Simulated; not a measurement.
# AlO2Cu, B3LYP: a self-consistent calculation at fixed positions

Program: an electronic-structure code (development build), plane waves with its own PAW datasets. The cell matches entry 1537362 of the Crystallography Open Database, at 0.978 times its volume per atom.

## Input

Lengths are in Å, energies in eV and positions fractional. Keys for the starting density, mixing and convergence are left out.

```yaml
crystal:
  lattice:
    - [5.8523362, 0.0, 0.0]
    - [5.16250299, 2.7565238, 0.0]
    - [5.16250299, 1.29194093, 2.43501257]
  atoms:
    - { symbol: Al, position: [0.5, 0.5, 0.5], spin: 0.0 }
    - { symbol: O, position: [0.12, 0.12, 0.12], spin: 0.0 }
    - { symbol: O, position: [0.88, 0.88, 0.88], spin: 0.0 }
    - { symbol: Cu, position: [0.0, 0.0, 0.0], spin: 1.0 }
kpoints:
  mp_grid: { grid: [5, 5, 5], shift: [0, 0, 0] }
magnetization:
  spin_polarized: true
scf:
  occupations: { method: fermi_dirac }
hamiltonian:
  pseudopotentials: { kind: paw }
  xc: b3lyp
basis:
  ecutwfc: 420
```

## Result

The hybrid ran on the mesh above. Its free energy and density were then corrected to a 7×7×7 mesh, by adding the change that a BLYP run showed between the two meshes.

- Free energy: -8315.2877 eV per cell, -2078.8219 eV per atom (its zero depends on the PAW datasets)
- Valence electrons: 34
- k-points at the start of the run: 19
- Spin: collinear, with every site's spin moment under 0.01 μB

Electrons near each atom are the smooth valence density's integral over a sphere (radii in Å: Al 1.40, O 0.95, Cu 1.40). The spheres may overlap, only waves up to 11 Å⁻¹ are summed, and the values aren't ionic charges.

| Atom | Electrons |
|---|---|
| Al 1 | 5.04 |
| O 2 | 5.98 |
| O 3 | 5.98 |
| Cu 4 | 18.48 |

Long-wave Fourier components of the smooth valence density, as its integral over the cell times exp(-iG·r), in electrons:

| h k l | d, Å | Re | Im |
|---|---|---|---|
| 1 1 1 | 5.618 | 8.42 | 0.00 |
| 2 2 2 | 2.809 | 13.0 | 0.00 |
| 1 0 0 | 2.435 | 18.6 | 0.00 |
| 0 0 1 | 2.435 | 18.6 | 0.00 |
| 0 1 0 | 2.435 | 18.6 | 0.00 |
| 0 1 1 | 2.362 | 13.4 | 0.00 |
| 1 0 1 | 2.362 | 13.4 | 0.00 |
| 1 1 0 | 2.362 | 13.4 | 0.00 |
| 2 1 1 | 2.125 | 5.30 | 0.00 |
| 1 1 2 | 2.125 | 5.30 | 0.00 |
| 1 2 1 | 2.125 | 5.30 | 0.00 |
| 1 2 2 | 1.988 | 6.50 | 0.00 |
| 2 1 2 | 1.988 | 6.50 | 0.00 |
| 2 2 1 | 1.988 | 6.50 | 0.00 |

This state isn't known to be the ground state.
